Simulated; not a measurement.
# Ni2SrSb2, PBEsol with spin-orbit coupling: a self-consistent calculation at fixed positions

Program: an electronic-structure code (development build), plane waves with its own PAW datasets. The cell is strained, with displaced atoms. It was generated, and needn't be a real material.

## Input

Lengths are in Å, energies in eV and positions fractional. Keys for the starting density, mixing and convergence are left out.

```yaml
crystal:
  lattice:
    - [0.091823, 4.460749, -0.022343]
    - [4.575676, 0.091823, 0.052506]
    - [2.270321, 2.303277, -5.371053]
  atoms:
    - { symbol: Ni, position: [0.792966, 0.319325, 0.531616], spin: 2, spin_axis: [0.36212, 0.36737, -0.85668] }
    - { symbol: Ni, position: [0.329455, 0.770807, 0.417356], spin: 2, spin_axis: [0.36212, 0.36737, -0.85668] }
    - { symbol: Sr, position: [0.974954, 0.032032, 0.953729] }
    - { symbol: Sb, position: [0.330882, 0.319465, 0.239626] }
    - { symbol: Sb, position: [0.564913, 0.58568, 0.801683] }
kpoints:
  mp_grid: { grid: [5, 4, 4], shift: [0.5, 0.5, 0.0] }
magnetization:
  noncollinear: true
  spin_orbit: true
scf:
  occupations: { method: cold, width: 0.207 }
hamiltonian:
  pseudopotentials: { kind: paw_fr }
  xc: pbesol
basis:
  ecutwfc: 420
```

## Result

- Free energy: -27923.7425 eV per cell, -5584.7485 eV per atom (its zero depends on the PAW datasets)
- Energy extrapolated to zero smearing: -27923.7495 eV per cell
- Valence electrons: 76
- k-points at the start of the run: 80
- Spin: spinor wavefunctions, with every site's spin moment under 0.01 μB

Electrons near each atom are the smooth valence density's integral over a sphere (radii in Å: Ni 1.38, Sr 1.40, Sb 1.40). The spheres may overlap, only waves up to 11 Å⁻¹ are summed, and the values aren't ionic charges.

| Atom | Electrons |
|---|---|
| Ni 1 | 17.64 |
| Ni 2 | 17.50 |
| Sr 3 | 8.12 |
| Sb 4 | 13.54 |
| Sb 5 | 13.49 |

Long-wave Fourier components of the smooth valence density, as the integral over the cell of the density times exp(-iG·r), in electrons:

| h k l | d, Å | Re | Im |
|---|---|---|---|
| 0 0 1 | 5.385 | -18.4 | -3.36 |
| 0 1 0 | 4.245 | -12.5 | -4.35 |
| 0 1 1 | 4.173 | 2.62 | -4.52 |
| 1 0 1 | 4.135 | -19.0 | 0.92 |
| 1 0 0 | 4.103 | -12.5 | -2.89 |
| 1 1 1 | 3.259 | -1.51 | 22.9 |
| 1 -1 0 | 3.128 | -3.95 | 4.95 |
| 0 1 -1 | 2.856 | 8.08 | 4.57 |
| 1 0 2 | 2.811 | 25.3 | 2.36 |
| 1 1 0 | 2.799 | 24.8 | -16.5 |
| 0 1 2 | 2.792 | -10.6 | 1.03 |
| 1 0 -1 | 2.781 | 22.0 | -3.03 |
| 1 1 2 | 2.777 | 27.4 | -2.10 |
| 1 -1 1 | 2.733 | 30.6 | 3.85 |

This state isn't known to be the ground state.
